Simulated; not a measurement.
# Ga2Na2P4K4B, LDA: a self-consistent calculation at fixed positions

Program: an electronic-structure code (development build), plane waves with its own PAW datasets. The cell is a crystal's, with a point defect. It was generated, and needn't be a real material.

## Input

Lengths are in Å, energies in eV and positions fractional. Keys for the starting density, mixing and convergence are left out.

```yaml
crystal:
  lattice:
    - [0.007444, -0.030803, 6.52916]
    - [6.306665, 0.062933, 0.007691]
    - [3.218558, 7.190652, -3.2956]
  atoms:
    - { symbol: Ga, position: [0.752641, 0.498599, 0.003299] }
    - { symbol: Ga, position: [0.259486, 0.507816, 0.998471] }
    - { symbol: Na, position: [0.242923, 0.995316, 0.998363] }
    - { symbol: Na, position: [0.757165, 0.995334, 0.997691] }
    - { symbol: P, position: [0.601384, 0.605745, 0.18566] }
    - { symbol: P, position: [0.409796, 0.394186, 0.81223] }
    - { symbol: P, position: [0.905642, 0.785365, 0.817092] }
    - { symbol: P, position: [0.09661, 0.209326, 0.18691] }
    - { symbol: K, position: [0.828683, 0.414049, 0.654153] }
    - { symbol: K, position: [0.163943, 0.583413, 0.349715] }
    - { symbol: K, position: [0.676494, 0.061149, 0.354194] }
    - { symbol: K, position: [0.312927, 0.93315, 0.644641] }
    - { symbol: B, position: [0.940512, 0.056915, 0.65124] }
kpoints:
  mp_grid: { grid: [3, 3, 3], shift: [0.5, 0.0, 0.0] }
magnetization:
  spin_polarized: false
scf:
  occupations: { method: fermi_dirac }
  lower_state_search: "off"
hamiltonian:
  pseudopotentials: { kind: paw }
  xc: lda
basis:
  ecutwfc: 420
```

## Result

- Free energy: -19387.4179 eV per cell, -1491.3398 eV per atom (its zero depends on the PAW datasets)
- Energy extrapolated to zero smearing: -19387.3536 eV per cell
- Valence electrons: 103
- k-points at the start of the run: 14
- Spin: not polarised

Electrons near each atom are the smooth valence density's integral over a sphere (radii in Å: Ga 1.40, Na 1.40, P 1.39, K 1.40, B 1.15). The spheres may overlap, only waves up to 11 Å⁻¹ are summed, and the values aren't ionic charges.

| Atom | Electrons |
|---|---|
| Ga 1 | 12.24 |
| Ga 2 | 12.19 |
| Na 3 | 8.44 |
| Na 4 | 8.43 |
| P 5 | 4.46 |
| P 6 | 4.43 |
| P 7 | 4.83 |
| P 8 | 4.44 |
| K 9 | 7.95 |
| K 10 | 7.85 |
| K 11 | 7.93 |
| K 12 | 7.91 |
| B 13 | 2.72 |

Long-wave Fourier components of the smooth valence density, as its integral over the cell times exp(-iG·r), in electrons:

| h k l | d, Å | Re | Im |
|---|---|---|---|
| 0 0 1 | 7.143 | 27.2 | 2.26 |
| 1 0 -1 | 5.960 | -1.52 | -2.08 |
| 1 0 0 | 5.917 | 3.71 | 1.02 |
| 0 1 1 | 5.811 | -11.3 | 3.39 |
| 0 1 0 | 5.727 | -8.08 | -0.06 |
| 1 1 0 | 4.541 | 3.52 | -0.37 |
| 1 -1 -1 | 4.530 | 1.38 | -2.21 |
| 1 0 -2 | 3.865 | -1.33 | 1.29 |
| 1 -1 -2 | 3.862 | 9.00 | 1.66 |
| 1 1 1 | 3.845 | 9.88 | 2.50 |
| 0 1 2 | 3.836 | -6.65 | 0.01 |
| 1 0 1 | 3.830 | -1.33 | 1.25 |
| 1 1 -1 | 3.820 | -9.02 | -2.65 |
| 1 -1 0 | 3.790 | -7.87 | 0.82 |

This state isn't known to be the ground state.
